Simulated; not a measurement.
# H2S6Yb2, PBE: a self-consistent calculation at fixed positions

Program: an electronic-structure code (development build), plane waves with its own PAW datasets. The cell is a known structure type with other elements put in, then strained and with its atoms displaced. It was generated, and needn't be a real material.

## Input

Lengths are in Å, energies in eV and positions fractional. Keys for the starting density, mixing and convergence are left out.

```yaml
crystal:
  lattice:
    - [3.596828, 0.002961, -0.002572]
    - [1.793602, -5.824922, -0.012091]
    - [0.006321, -0.016337, -8.843527]
  atoms:
    - { symbol: H, position: [0.752875, 0.508294, 0.736683] }
    - { symbol: H, position: [0.260074, 0.509003, 0.239188] }
    - { symbol: S, position: [0.364533, 0.269643, 0.927159] }
    - { symbol: S, position: [0.64247, 0.72123, 0.436206] }
    - { symbol: S, position: [0.692556, 0.694517, 0.063156] }
    - { symbol: S, position: [0.37067, 0.281579, 0.563521] }
    - { symbol: Yb, position: [0.033374, 0.001451, 0.996485] }
    - { symbol: Yb, position: [0.005558, 0.979003, 0.489841] }
    - { symbol: S, position: [0.050027, 0.830205, 0.748183] }
    - { symbol: S, position: [0.908552, 0.177148, 0.256493] }
kpoints:
  mp_grid: { grid: [5, 3, 2], shift: [0.0, 0.0, 0.0] }
magnetization:
  spin_polarized: false
scf:
  occupations: { method: fermi_dirac }
  lower_state_search: "off"
hamiltonian:
  pseudopotentials: { kind: paw }
  xc: pbe
basis:
  ecutwfc: 420
```

## Result

- Free energy: -33031.0411 eV per cell, -3303.1041 eV per atom (its zero depends on the PAW datasets)
- Energy extrapolated to zero smearing: -33030.8739 eV per cell
- Valence electrons: 86
- k-points at the start of the run: 16
- Spin: not polarised

Electrons near each atom are the smooth valence density's integral over a sphere (radii in Å: H 0.66, S 1.32, Yb 1.40). The spheres may overlap, only waves up to 11 Å⁻¹ are summed, and the values aren't ionic charges.

| Atom | Electrons |
|---|---|
| H 1 | 0.37 |
| H 2 | 0.37 |
| S 3 | 5.23 |
| S 4 | 5.29 |
| S 5 | 5.09 |
| S 6 | 5.07 |
| Yb 7 | 22.45 |
| Yb 8 | 22.60 |
| S 9 | 5.23 |
| S 10 | 5.25 |

Long-wave Fourier components of the smooth valence density, as its integral over the cell times exp(-iG·r), in electrons:

| h k l | d, Å | Re | Im |
|---|---|---|---|
| 0 0 1 | 8.844 | -0.40 | -0.65 |
| 0 1 0 | 5.826 | 41.0 | 2.34 |
| 0 1 1 | 4.874 | -0.99 | -3.23 |
| 0 1 -1 | 4.857 | 0.50 | -2.53 |
| 0 0 2 | 4.422 | 40.5 | 3.78 |
| 0 1 2 | 3.529 | 31.9 | 6.21 |
| 0 1 -2 | 3.516 | 31.5 | -1.49 |
| 1 0 0 | 3.438 | 33.2 | -2.75 |
| 1 1 0 | 3.435 | 31.4 | -1.09 |
| 1 0 1 | 3.205 | 5.42 | -3.60 |
| 1 1 1 | 3.205 | -6.44 | -6.23 |
| 1 0 -1 | 3.204 | -4.67 | -1.89 |
| 1 1 -1 | 3.200 | 4.65 | -4.05 |
| 0 0 3 | 2.948 | 0.28 | -1.89 |

This state isn't known to be the ground state.
